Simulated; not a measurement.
# LaIn, HSE06: a self-consistent calculation at fixed positions

Program: an electronic-structure code (development build), plane waves with its own PAW datasets. The cell is a known structure type with other elements put in, at an estimated volume. It was generated, and needn't be a real material.

## Input

Lengths are in Å, energies in eV and positions fractional. Keys for the starting density, mixing and convergence are left out.

```yaml
crystal:
  lattice:
    - [0.0, 3.065891, 3.065891]
    - [3.065891, 0.0, 3.065891]
    - [3.065891, 3.065891, 0.0]
  atoms:
    - { symbol: La, position: [0.0, 0.0, 0.0] }
    - { symbol: In, position: [0.5, 0.5, 0.5] }
kpoints:
  mp_grid: { grid: [3, 3, 3], shift: [0, 0, 0] }
magnetization:
  spin_polarized: false
scf:
  occupations: { method: cold, width: 0.0118 }
hamiltonian:
  pseudopotentials: { kind: paw }
  xc: hse06
basis:
  ecutwfc: 420
```

## Result

The hybrid ran on the mesh above. Its free energy and density were then corrected to a 5×5×5 mesh, by adding the change that a PBE run showed between the two meshes.

- Free energy: -11856.1090 eV per cell, -5928.0545 eV per atom (its zero depends on the PAW datasets)
- Valence electrons: 24
- k-points at the start of the run: 4
- Spin: not polarised

Electrons near each atom are the smooth valence density's integral over a sphere (radii in Å: La 1.40, In 1.40). The spheres may overlap, only waves up to 11 Å⁻¹ are summed, and the values aren't ionic charges.

| Atom | Electrons |
|---|---|
| La 1 | 8.27 |
| In 2 | 11.67 |

Long-wave Fourier components of the smooth valence density, as its integral over the cell times exp(-iG·r), in electrons:

| h k l | d, Å | Re | Im |
|---|---|---|---|
| 0 0 1 | 3.540 | -3.54 | 0.00 |
| 0 1 0 | 3.540 | -3.54 | 0.00 |
| 1 0 0 | 3.540 | -3.54 | 0.00 |
| 1 1 1 | 3.540 | -3.54 | 0.00 |
| 0 1 1 | 3.066 | 11.7 | 0.00 |
| 1 0 1 | 3.066 | 11.7 | 0.00 |
| 1 1 0 | 3.066 | 11.7 | 0.00 |
| 0 1 -1 | 2.168 | 7.18 | 0.00 |
| 1 0 -1 | 2.168 | 7.18 | 0.00 |
| 1 1 2 | 2.168 | 7.18 | 0.00 |
| 1 2 1 | 2.168 | 7.18 | 0.00 |
| 1 -1 0 | 2.168 | 7.18 | 0.00 |
| 2 1 1 | 2.168 | 7.18 | 0.00 |
| 0 1 2 | 1.849 | -3.17 | 0.00 |

This state isn't known to be the ground state.
